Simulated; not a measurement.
# H4O4Pb4Br4, r2SCAN: a self-consistent calculation at fixed positions

Program: an electronic-structure code (development build), plane waves with its own PAW datasets. The cell is strained, with displaced atoms. It was generated, and needn't be a real material.

## Input

Lengths are in Å, energies in eV and positions fractional. Keys for the starting density, mixing and convergence are left out.

```yaml
crystal:
  lattice:
    - [7.513956, -0.045647, -0.029949]
    - [-0.025249, 4.159826, 0.025018]
    - [-0.040608, 0.061326, 10.22594]
  atoms:
    - { symbol: H, position: [0.295841, 0.263541, 0.387693] }
    - { symbol: H, position: [0.1968, 0.753171, 0.887212] }
    - { symbol: H, position: [0.79967, 0.242618, 0.110149] }
    - { symbol: H, position: [0.701535, 0.745223, 0.611307] }
    - { symbol: O, position: [0.376816, 0.247507, 0.459134] }
    - { symbol: O, position: [0.122336, 0.746766, 0.960119] }
    - { symbol: O, position: [0.874231, 0.245154, 0.038859] }
    - { symbol: O, position: [0.626709, 0.754289, 0.541486] }
    - { symbol: Pb, position: [0.194906, 0.25196, 0.081685] }
    - { symbol: Pb, position: [0.299863, 0.739154, 0.5782] }
    - { symbol: Pb, position: [0.694967, 0.251796, 0.418701] }
    - { symbol: Pb, position: [0.809754, 0.762715, 0.915157] }
    - { symbol: Br, position: [0.058293, 0.747945, 0.323862] }
    - { symbol: Br, position: [0.451193, 0.251341, 0.822112] }
    - { symbol: Br, position: [0.558966, 0.752271, 0.183251] }
    - { symbol: Br, position: [0.947337, 0.254777, 0.680777] }
kpoints:
  mp_grid: { grid: [3, 4, 2], shift: [0.5, 0.5, 0.5] }
magnetization:
  spin_polarized: false
scf:
  occupations: { method: methfessel_paxton, width: 0.0721 }
  lower_state_search: "off"
hamiltonian:
  pseudopotentials: { kind: paw }
  xc: r2scan
basis:
  ecutwfc: 500
```

## Result

- Free energy: -61201.1248 eV per cell, -3825.0703 eV per atom (its zero depends on the PAW datasets)
- Energy extrapolated to zero smearing: -61201.1248 eV per cell
- Valence electrons: 112
- k-points at the start of the run: 12
- Spin: not polarised

Electrons near each atom are the smooth valence density's integral over a sphere (radii in Å: H 0.66, O 0.95, Pb 1.40, Br 1.40). The spheres may overlap, only waves up to 11 Å⁻¹ are summed, and the values aren't ionic charges.

| Atom | Electrons |
|---|---|
| H 1 | 1.10 |
| H 2 | 1.14 |
| H 3 | 1.18 |
| H 4 | 1.23 |
| O 5 | 5.85 |
| O 6 | 5.87 |
| O 7 | 5.88 |
| O 8 | 5.89 |
| Pb 9 | 11.75 |
| Pb 10 | 11.75 |
| Pb 11 | 11.76 |
| Pb 12 | 11.77 |
| Br 13 | 6.07 |
| Br 14 | 6.06 |
| Br 15 | 6.07 |
| Br 16 | 6.07 |

Long-wave Fourier components of the smooth valence density, as its integral over the cell times exp(-iG·r), in electrons:

| h k l | d, Å | Re | Im |
|---|---|---|---|
| 0 0 1 | 10.225 | -0.40 | 0.07 |
| 1 0 0 | 7.513 | 0.73 | 0.12 |
| 1 0 -1 | 6.077 | 21.1 | -0.37 |
| 1 0 1 | 6.032 | 20.1 | 0.85 |
| 0 0 2 | 5.113 | 28.9 | 0.89 |
| 1 0 -2 | 4.242 | 17.3 | -0.67 |
| 1 0 2 | 4.212 | -16.5 | -0.82 |
| 0 1 0 | 4.159 | -0.04 | -0.04 |
| 0 1 1 | 3.869 | -8.44 | -0.46 |
| 0 1 -1 | 3.837 | 10.8 | -0.43 |
| 2 0 0 | 3.757 | -17.2 | -0.72 |
| 1 -1 0 | 3.658 | -0.03 | 0.81 |
| 1 1 0 | 3.620 | 0.38 | 2.16 |
| 2 0 -1 | 3.535 | 14.3 | 0.26 |

This state isn't known to be the ground state.
